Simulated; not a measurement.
# Ba2YO6Re, r2SCAN: a self-consistent calculation at fixed positions

Program: an electronic-structure code (development build), plane waves with its own PAW datasets. The cell is a slab in vacuum. It was generated, and needn't be a real material.

## Input

Lengths are in Å, energies in eV and positions fractional. Keys for the starting density, mixing and convergence are left out.

```yaml
crystal:
  lattice:
    - [5.751187, 0.0, 0.0]
    - [2.552736, 5.240077, 0.0]
    - [0.0, 0.0, 13.902772]
  atoms:
    - { symbol: Ba, position: [0.395577, 0.370357, 0.12941] }
    - { symbol: Ba, position: [0.068013, 0.034961, 0.293938] }
    - { symbol: "Y", position: [0.722423, 0.701045, 0.218178] }
    - { symbol: O, position: [0.562525, 0.534021, 0.302628] }
    - { symbol: O, position: [0.890932, 0.366212, 0.122686] }
    - { symbol: O, position: [0.892183, 0.867537, 0.126863] }
    - { symbol: O, position: [0.564201, 0.027652, 0.303564] }
    - { symbol: O, position: [0.3787, 0.862089, 0.130093] }
    - { symbol: O, position: [0.080698, 0.511823, 0.301512] }
    - { symbol: Re, position: [0.028698, 0.03346, 0.044416] }
kpoints:
  mp_grid: { grid: [4, 4, 1], shift: [0.5, 0.0, 0.0] }
magnetization:
  spin_polarized: false
scf:
  occupations: { method: fermi_dirac, width: 0.0102 }
  lower_state_search: "off"
hamiltonian:
  pseudopotentials: { kind: paw }
  xc: r2scan
basis:
  ecutwfc: 500
```

## Result

- Free energy: -30078.7129 eV per cell, -3007.8713 eV per atom (its zero depends on the PAW datasets)
- Energy extrapolated to zero smearing: -30078.7079 eV per cell
- Valence electrons: 82
- k-points at the start of the run: 8
- Spin: not polarised

Electrons near each atom are the smooth valence density's integral over a sphere (radii in Å: Ba 1.40, Y 1.40, O 0.95, Re 1.40). The spheres may overlap, only waves up to 11 Å⁻¹ are summed, and the values aren't ionic charges.

| Atom | Electrons |
|---|---|
| Ba 1 | 7.34 |
| Ba 2 | 7.33 |
| Y 3 | 9.66 |
| O 4 | 5.53 |
| O 5 | 5.63 |
| O 6 | 5.73 |
| O 7 | 5.53 |
| O 8 | 5.61 |
| O 9 | 5.48 |
| Re 10 | 13.57 |

Long-wave Fourier components of the smooth valence density, as its integral over the cell times exp(-iG·r), in electrons:

| h k l | d, Å | Re | Im |
|---|---|---|---|
| 0 0 1 | 13.903 | 26.3 | -59.9 |
| 0 0 2 | 6.951 | -18.9 | -20.7 |
| 0 1 0 | 5.240 | 9.08 | 4.02 |
| 1 0 0 | 5.170 | 10.0 | 4.12 |
| 1 1 0 | 4.909 | 4.87 | -8.19 |
| 0 1 1 | 4.903 | 15.8 | -1.81 |
| 0 1 -1 | 4.903 | 4.27 | 0.01 |
| 1 0 1 | 4.846 | 16.2 | -2.06 |
| 1 0 -1 | 4.846 | 5.56 | 1.04 |
| 0 0 3 | 4.634 | 4.82 | -4.01 |
| 1 1 1 | 4.629 | 4.68 | -1.69 |
| 1 1 -1 | 4.629 | 14.5 | -7.68 |
| 0 1 2 | 4.184 | 12.0 | -12.4 |
| 0 1 -2 | 4.184 | 8.45 | -3.05 |

This state isn't known to be the ground state.
